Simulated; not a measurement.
# CuCsCl3, LDA with spin-orbit coupling: a self-consistent calculation at fixed positions

Program: an electronic-structure code (development build), plane waves with its own PAW datasets. The cell is a known structure type with other elements put in, at an estimated volume. It was generated, and needn't be a real material.

## Input

Lengths are in Å, energies in eV and positions fractional. Keys for the starting density, mixing and convergence are left out.

```yaml
crystal:
  lattice:
    - [5.361562, 0.0, 0.0]
    - [0.0, 5.361562, 0.0]
    - [0.0, 0.0, 5.361562]
  atoms:
    - { symbol: Cu, position: [0.5, 0.5, 0.5], spin: 1, spin_axis: [0.0, 0.0, 1.0] }
    - { symbol: Cs, position: [0.0, 0.0, 0.0] }
    - { symbol: Cl, position: [0.5, 0.5, 0.0] }
    - { symbol: Cl, position: [0.0, 0.5, 0.5] }
    - { symbol: Cl, position: [0.5, 0.0, 0.5] }
kpoints:
  mp_grid: { grid: [4, 4, 4], shift: [0.0, 0.0, 0.0] }
magnetization:
  noncollinear: true
  spin_orbit: true
scf:
  occupations: { method: fermi_dirac, width: 0.0259 }
hamiltonian:
  pseudopotentials: { kind: paw_fr }
  xc: lda
basis:
  ecutwfc: 420
```

## Result

- Free energy: -15201.5167 eV per cell, -3040.3033 eV per atom (its zero depends on the PAW datasets)
- Energy extrapolated to zero smearing: -15201.5125 eV per cell
- Valence electrons: 49
- k-points at the start of the run: 18
- Spin: spinor wavefunctions, with every site's spin moment under 0.01 μB

Electrons near each atom are the smooth valence density's integral over a sphere (radii in Å: Cu 1.40, Cs 1.40, Cl 1.28). The spheres may overlap, only waves up to 11 Å⁻¹ are summed, and the values aren't ionic charges.

| Atom | Electrons |
|---|---|
| Cu 1 | 17.85 |
| Cs 2 | 6.68 |
| Cl 3 | 6.06 |
| Cl 4 | 6.06 |
| Cl 5 | 6.06 |

Long-wave Fourier components of the smooth valence density, as the integral over the cell of the density times exp(-iG·r), in electrons:

| h k l | d, Å | Re | Im |
|---|---|---|---|
| 0 0 1 | 5.362 | -16.7 | 0.00 |
| 0 1 0 | 5.362 | -16.7 | 0.00 |
| 1 0 0 | 5.362 | -16.7 | 0.00 |
| 0 1 1 | 3.791 | 15.5 | 0.00 |
| 0 1 -1 | 3.791 | 15.5 | 0.00 |
| 1 0 1 | 3.791 | 15.5 | 0.00 |
| 1 0 -1 | 3.791 | 15.5 | 0.00 |
| 1 1 0 | 3.791 | 15.5 | 0.00 |
| 1 -1 0 | 3.791 | 15.5 | 0.00 |
| 1 1 1 | 3.095 | -0.57 | 0.00 |
| 1 1 -1 | 3.095 | -0.57 | 0.00 |
| 1 -1 1 | 3.095 | -0.57 | 0.00 |
| 1 -1 -1 | 3.095 | -0.57 | 0.00 |
| 0 0 2 | 2.681 | 24.6 | 0.00 |

This state isn't known to be the ground state.
